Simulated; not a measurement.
# C5NAlOH12, r2SCAN: a self-consistent calculation at fixed positions

Program: an electronic-structure code (development build), plane waves with its own PAW datasets. The system is an isolated atom, molecule or cluster in a periodic box.

## Input

Lengths are in Å, energies in eV and positions fractional. Keys for the starting density, mixing and convergence are left out.

```yaml
crystal:
  lattice:
    - [13.92767, 0.0, 0.0]
    - [0.0, 14.128532, 0.0]
    - [0.0, 0.0, 12.919191]
  atoms:
    - { symbol: C, position: [0.578272532, 0.408908256, 0.602375655] }
    - { symbol: C, position: [0.550125817, 0.409571753, 0.491168925] }
    - { symbol: "N", position: [0.450798329, 0.412592713, 0.481932598] }
    - { symbol: C, position: [0.398700751, 0.481770625, 0.549153499] }
    - { symbol: Al, position: [0.459808832, 0.60697176, 0.539684404] }
    - { symbol: O, position: [0.595830524, 0.324820051, 0.440819884] }
    - { symbol: C, position: [0.597397138, 0.588220501, 0.478091873] }
    - { symbol: C, position: [0.596741918, 0.488820678, 0.432143361] }
    - { symbol: H, position: [0.608535587, 0.488199248, 0.638200363] }
    - { symbol: H, position: [0.531478491, 0.383955648, 0.644774151] }
    - { symbol: H, position: [0.642890923, 0.350150756, 0.607885177] }
    - { symbol: H, position: [0.439600626, 0.431871802, 0.399713804] }
    - { symbol: H, position: [0.329504542, 0.4855859, 0.519821062] }
    - { symbol: H, position: [0.402946873, 0.450113387, 0.627093641] }
    - { symbol: H, position: [0.440433201, 0.675179949, 0.608705258] }
    - { symbol: H, position: [0.648474685, 0.331609663, 0.450505338] }
    - { symbol: H, position: [0.643768571, 0.597319745, 0.539804967] }
    - { symbol: H, position: [0.608118919, 0.640138185, 0.428375842] }
    - { symbol: H, position: [0.563219326, 0.503397872, 0.355225849] }
    - { symbol: H, position: [0.670495458, 0.467938045, 0.417629017] }
kpoints:
  mp_grid: { grid: [1, 1, 1], shift: [0.0, 0.0, 0.0] }
magnetization:
  spin_polarized: false
scf:
  occupations: { method: fermi_dirac, width: 0.0343 }
  lower_state_search: "off"
hamiltonian:
  pseudopotentials: { kind: paw }
  xc: r2scan
basis:
  ecutwfc: 500
```

## Result

- Free energy: -2937.7080 eV per cell, -146.8854 eV per atom (its zero depends on the PAW datasets)
- Energy extrapolated to zero smearing: -2937.7080 eV per cell
- Valence electrons: 46
- k-points at the start of the run: 1
- Spin: not polarised

Electrons near each atom are the smooth valence density's integral over a sphere (radii in Å: C 1.06, N 1.02, Al 1.40, O 0.95, H 0.66). The spheres may overlap, only waves up to 11 Å⁻¹ are summed, and the values aren't ionic charges.

| Atom | Electrons |
|---|---|
| C 1 | 4.60 |
| C 2 | 4.99 |
| N 3 | 5.50 |
| C 4 | 4.57 |
| Al 5 | 2.67 |
| O 6 | 6.16 |
| C 7 | 4.65 |
| C 8 | 4.72 |
| H 9 | 0.69 |
| H 10 | 1.13 |
| H 11 | 0.74 |
| H 12 | 0.84 |
| H 13 | 0.95 |
| H 14 | 0.86 |
| H 15 | 0.81 |
| H 16 | 1.84 |
| H 17 | 0.95 |
| H 18 | 1.02 |
| H 19 | 0.86 |
| H 20 | 0.91 |

Long-wave Fourier components of the smooth valence density, as its integral over the cell times exp(-iG·r), in electrons:

| h k l | d, Å | Re | Im |
|---|---|---|---|
| 0 1 0 | 14.129 | -35.9 | -10.3 |
| 1 0 0 | 13.928 | -37.7 | 9.25 |
| 0 0 1 | 12.919 | -40.5 | 0.41 |
| 1 1 0 | 9.919 | 32.9 | 2.69 |
| 1 -1 0 | 9.919 | 25.9 | -14.7 |
| 0 1 1 | 9.534 | 30.6 | 8.32 |
| 0 1 -1 | 9.534 | 32.6 | 9.75 |
| 1 0 1 | 9.472 | 35.8 | -8.30 |
| 1 0 -1 | 9.472 | 30.6 | -7.43 |
| 1 1 1 | 7.867 | -29.7 | -1.90 |
| 1 1 -1 | 7.867 | -27.6 | -3.51 |
| 1 -1 1 | 7.867 | -25.9 | 13.0 |
| 1 -1 -1 | 7.867 | -20.3 | 12.1 |
| 0 2 0 | 7.064 | 14.6 | 13.1 |

This state isn't known to be the ground state.
